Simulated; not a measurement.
# Mg2C2, a composed functional: a self-consistent calculation at fixed positions

Program: an electronic-structure code (development build), plane waves with its own PAW datasets. The cell is a crystal's, with a point defect. It was generated, and needn't be a real material.

## Input

Lengths are in Å, energies in eV and positions fractional. Keys for the starting density, mixing and convergence are left out.

```yaml
crystal:
  lattice:
    - [2.465469, 2.394753, -0.000576]
    - [2.463626, -2.392858, -0.00032]
    - [-1.251089, -0.000218, -4.934462]
  atoms:
    - { symbol: Mg, position: [0.804077, 0.811202, 0.198296] }
    - { symbol: Mg, position: [0.178087, 0.183227, 0.79455] }
    - { symbol: C, position: [0.306738, 0.308112, 0.272436] }
    - { symbol: C, position: [0.682692, 0.701612, 0.733015] }
kpoints:
  mp_grid: { grid: [5, 5, 4], shift: [0.0, 0.0, 0.0] }
magnetization:
  spin_polarized: false
scf:
  occupations: { method: fermi_dirac }
  lower_state_search: "off"
hamiltonian:
  pseudopotentials: { kind: paw }
  xc: { exchange: { pbe: 0.29, rpw86: 0.71 }, correlation: vwn5 }
basis:
  ecutwfc: 420
```

## Result

- Free energy: -4398.7829 eV per cell, -1099.6957 eV per atom (its zero depends on the PAW datasets)
- Energy extrapolated to zero smearing: -4398.7278 eV per cell
- Valence electrons: 28
- k-points at the start of the run: 51
- Spin: not polarised

Electrons near each atom are the smooth valence density's integral over a sphere (radii in Å: Mg 1.40, C 1.06). The spheres may overlap, only waves up to 11 Å⁻¹ are summed, and the values aren't ionic charges.

| Atom | Electrons |
|---|---|
| Mg 1 | 9.00 |
| Mg 2 | 8.99 |
| C 3 | 3.38 |
| C 4 | 3.41 |

Long-wave Fourier components of the smooth valence density, as its integral over the cell times exp(-iG·r), in electrons:

| h k l | d, Å | Re | Im |
|---|---|---|---|
| 0 0 1 | 4.935 | 4.23 | 0.13 |
| 1 0 0 | 3.383 | 3.68 | 0.26 |
| 0 1 0 | 3.381 | 4.06 | 0.17 |
| 1 0 -1 | 3.049 | -6.26 | -0.13 |
| 0 1 -1 | 3.047 | -6.13 | -0.01 |
| 1 0 1 | 2.588 | 9.67 | 0.98 |
| 0 1 1 | 2.587 | 9.59 | 0.71 |
| 0 0 2 | 2.467 | -14.3 | -0.35 |
| 1 -1 0 | 2.394 | 15.9 | 0.70 |
| 1 1 -1 | 2.393 | -13.2 | -0.61 |
| 1 1 0 | 2.389 | -11.5 | -0.66 |
| 1 0 -2 | 2.182 | -9.83 | -0.09 |
| 0 1 -2 | 2.182 | -10.0 | 0.28 |
| 1 -1 1 | 2.154 | 3.25 | 0.21 |

This state isn't known to be the ground state.
